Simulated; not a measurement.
# Hg6Tl2, a composed functional: a self-consistent calculation at fixed positions

Program: an electronic-structure code (development build), plane waves with its own PAW datasets. The cell is strained, with displaced atoms. It was generated, and needn't be a real material.

## Input

Lengths are in Å, energies in eV and positions fractional. Keys for the starting density, mixing and convergence are left out.

```yaml
crystal:
  lattice:
    - [9.329886, 0.089983, -0.196314]
    - [0.044992, 4.588919, -0.014795]
    - [-0.098157, -0.014795, 4.733658]
  atoms:
    - { symbol: Hg, position: [0.025482, 0.489352, 0.62942] }
    - { symbol: Hg, position: [0.482811, 0.457868, 0.499475] }
    - { symbol: Hg, position: [0.281824, 0.013184, 0.480207] }
    - { symbol: Hg, position: [0.735356, 0.076843, 0.605479] }
    - { symbol: Hg, position: [0.246237, 0.564954, 0.994398] }
    - { symbol: Hg, position: [0.757705, 0.540276, 0.005133] }
    - { symbol: Tl, position: [0.019829, 0.022635, 0.025991] }
    - { symbol: Tl, position: [0.504362, 0.976255, 0.100462] }
kpoints:
  mp_grid: { grid: [2, 4, 4], shift: [0.0, 0.0, 0.0] }
magnetization:
  spin_polarized: false
scf:
  occupations: { method: fermi_dirac }
  lower_state_search: "off"
hamiltonian:
  pseudopotentials: { kind: paw }
  xc: { exchange: b88, correlation: pbe }
basis:
  ecutwfc: 420
```

## Result

- Free energy: -106105.1929 eV per cell, -13263.1491 eV per atom (its zero depends on the PAW datasets)
- Energy extrapolated to zero smearing: -106105.1311 eV per cell
- Valence electrons: 146
- k-points at the start of the run: 20
- Spin: not polarised

Electrons near each atom are the smooth valence density's integral over a sphere (radii in Å: Hg 1.40, Tl 1.40). The spheres may overlap, only waves up to 11 Å⁻¹ are summed, and the values aren't ionic charges.

| Atom | Electrons |
|---|---|
| Hg 1 | 18.62 |
| Hg 2 | 18.61 |
| Hg 3 | 18.62 |
| Hg 4 | 18.56 |
| Hg 5 | 18.63 |
| Hg 6 | 18.55 |
| Tl 7 | 11.28 |
| Tl 8 | 11.32 |

Long-wave Fourier components of the smooth valence density, as its integral over the cell times exp(-iG·r), in electrons:

| h k l | d, Å | Re | Im |
|---|---|---|---|
| 1 0 0 | 9.322 | -4.35 | -5.92 |
| 0 0 1 | 4.731 | -6.41 | 12.5 |
| 2 0 0 | 4.661 | -12.9 | -0.41 |
| 0 1 0 | 4.588 | -12.6 | -3.60 |
| 1 0 -1 | 4.291 | 20.5 | -9.31 |
| 1 0 1 | 4.149 | 3.13 | 19.8 |
| 1 1 0 | 4.148 | 1.51 | 2.56 |
| 1 -1 0 | 4.086 | -13.0 | -0.64 |
| 2 0 -1 | 3.392 | -17.7 | -1.71 |
| 0 1 -1 | 3.303 | -17.2 | 28.5 |
| 2 1 0 | 3.302 | -9.92 | -4.21 |
| 0 1 1 | 3.284 | -7.62 | 9.01 |
| 2 0 1 | 3.253 | -7.81 | -7.71 |
| 2 -1 0 | 3.239 | -8.85 | 7.21 |

This state isn't known to be the ground state.
